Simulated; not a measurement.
# Ti2Si2Tb2YKS2, a composed functional: a self-consistent calculation at fixed positions

Program: an electronic-structure code (development build), plane waves with its own PAW datasets. The cell is a stack of two films. It was generated, and needn't be a real material.

## Input

Lengths are in Å, energies in eV and positions fractional. Keys for the starting density, mixing and convergence are left out.

```yaml
crystal:
  lattice:
    - [4.058917, -0.021513, 0.001591]
    - [0.046054, -8.722767, 0.028549]
    - [0.00289, -0.024219, 7.33366]
  atoms:
    - { symbol: Ti, position: [0.931737, 0.278238, 0.169296] }
    - { symbol: Ti, position: [0.444417, 0.372403, 0.439779] }
    - { symbol: Si, position: [0.90955, 0.974738, 0.077073] }
    - { symbol: Si, position: [0.462832, 0.417277, 0.066296] }
    - { symbol: Tb, position: [0.956005, 0.633139, 0.251426] }
    - { symbol: Tb, position: [0.442939, 0.971021, 0.364218] }
    - { symbol: "Y", position: [0.800121, 0.037736, 0.751955] }
    - { symbol: K, position: [0.78332, 0.526386, 0.759834] }
    - { symbol: S, position: [0.296153, 0.816373, 0.726389] }
    - { symbol: S, position: [0.30683, 0.26331, 0.754863] }
kpoints:
  mp_grid: { grid: [5, 2, 3], shift: [0.5, 0.5, 0.0] }
magnetization:
  spin_polarized: false
scf:
  occupations: { method: fermi_dirac }
  lower_state_search: "off"
hamiltonian:
  pseudopotentials: { kind: paw }
  xc:
    exchange: { pbe: { weight: 1.0, kappa: 0.797, mu: 0.2349 } }
    correlation: lda
basis:
  ecutwfc: 420
```

## Result

- Free energy: -33734.5096 eV per cell, -3373.4510 eV per atom (its zero depends on the PAW datasets)
- Energy extrapolated to zero smearing: -33734.0549 eV per cell
- Valence electrons: 102
- k-points at the start of the run: 15
- Spin: not polarised

Electrons near each atom are the smooth valence density's integral over a sphere (radii in Å: Ti 1.40, Si 1.40, Tb 1.40, Y 1.40, K 1.40, S 1.32). The spheres may overlap, only waves up to 11 Å⁻¹ are summed, and the values aren't ionic charges.

| Atom | Electrons |
|---|---|
| Ti 1 | 10.87 |
| Ti 2 | 10.71 |
| Si 3 | 3.39 |
| Si 4 | 3.47 |
| Tb 5 | 16.87 |
| Tb 6 | 16.89 |
| Y 7 | 8.98 |
| K 8 | 7.95 |
| S 9 | 5.32 |
| S 10 | 5.41 |

Long-wave Fourier components of the smooth valence density, as its integral over the cell times exp(-iG·r), in electrons:

| h k l | d, Å | Re | Im |
|---|---|---|---|
| 0 1 0 | 8.722 | -0.55 | -5.37 |
| 0 0 1 | 7.333 | -10.2 | -18.6 |
| 0 1 1 | 5.631 | -1.64 | 3.74 |
| 0 1 -1 | 5.595 | -8.19 | -7.07 |
| 0 2 0 | 4.361 | 12.5 | 4.28 |
| 1 0 0 | 4.059 | 0.79 | 5.61 |
| 0 2 1 | 3.759 | -9.97 | -5.03 |
| 0 2 -1 | 3.738 | -7.20 | -11.0 |
| 1 1 0 | 3.695 | -13.8 | 1.31 |
| 0 0 2 | 3.667 | -30.8 | 9.32 |
| 1 -1 0 | 3.665 | -12.9 | -11.7 |
| 1 0 1 | 3.552 | 16.0 | 2.57 |
| 1 0 -1 | 3.550 | 21.3 | 14.7 |
| 0 1 2 | 3.388 | -2.17 | -0.87 |

This state isn't known to be the ground state.
